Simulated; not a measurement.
# SrPb3, r2SCAN0: a self-consistent calculation at fixed positions

Program: an electronic-structure code (development build), plane waves with its own PAW datasets. The cell is a crystal's, with a point defect. It was generated, and needn't be a real material.

## Input

Lengths are in Å, energies in eV and positions fractional. Keys for the starting density, mixing and convergence are left out.

```yaml
crystal:
  lattice:
    - [5.014629, 0.120025, -0.240829]
    - [0.120025, 5.034532, -0.029001]
    - [-0.240829, -0.029001, 4.987542]
  atoms:
    - { symbol: Sr, position: [0.011899, 0.988167, 0.990518] }
    - { symbol: Pb, position: [0.0413, 0.490039, 0.510873] }
    - { symbol: Pb, position: [0.489904, 0.978996, 0.495962] }
    - { symbol: Pb, position: [0.514544, 0.532399, 0.001687] }
kpoints:
  mp_grid: { grid: [2, 2, 2], shift: [0, 0, 0] }
magnetization:
  spin_polarized: false
scf:
  occupations: { method: fermi_dirac }
hamiltonian:
  pseudopotentials: { kind: paw }
  xc: r2scan0
basis:
  ecutwfc: 500
```

## Result

The hybrid ran on the mesh above. Its free energy and density were then corrected to a 4×4×4 mesh, by adding the change that an r2SCAN run showed between the two meshes.

- Free energy: -39311.2869 eV per cell, -9827.8217 eV per atom (its zero depends on the PAW datasets)
- Valence electrons: 52
- k-points at the start of the run: 8
- Spin: not polarised

Electrons near each atom are the smooth valence density's integral over a sphere (radii in Å: Sr 1.40, Pb 1.40). The spheres may overlap, only waves up to 11 Å⁻¹ are summed, and the values aren't ionic charges.

| Atom | Electrons |
|---|---|
| Sr 1 | 8.03 |
| Pb 2 | 12.03 |
| Pb 3 | 12.01 |
| Pb 4 | 12.02 |

Long-wave Fourier components of the smooth valence density, as the integral over the cell of the density times exp(-iG·r), in electrons:

| h k l | d, Å | Re | Im |
|---|---|---|---|
| 0 1 0 | 5.030 | -3.68 | 3.52 |
| 1 0 0 | 4.993 | -4.06 | -3.04 |
| 0 0 1 | 4.970 | -3.77 | 0.79 |
| 1 0 -1 | 3.704 | -3.29 | 2.05 |
| 1 1 0 | 3.630 | -3.38 | -2.60 |
| 0 1 -1 | 3.550 | -3.25 | 1.96 |
| 0 1 1 | 3.521 | -3.03 | 1.18 |
| 1 -1 0 | 3.463 | -2.96 | 3.47 |
| 1 0 1 | 3.365 | -2.84 | 4.21 |
| 1 1 -1 | 3.043 | 27.0 | -2.10 |
| 1 -1 -1 | 2.926 | 25.9 | -2.56 |
| 1 1 1 | 2.831 | 24.5 | -2.18 |
| 1 -1 1 | 2.764 | 23.9 | -2.53 |
| 0 2 0 | 2.515 | 20.9 | 0.52 |

This state isn't known to be the ground state.
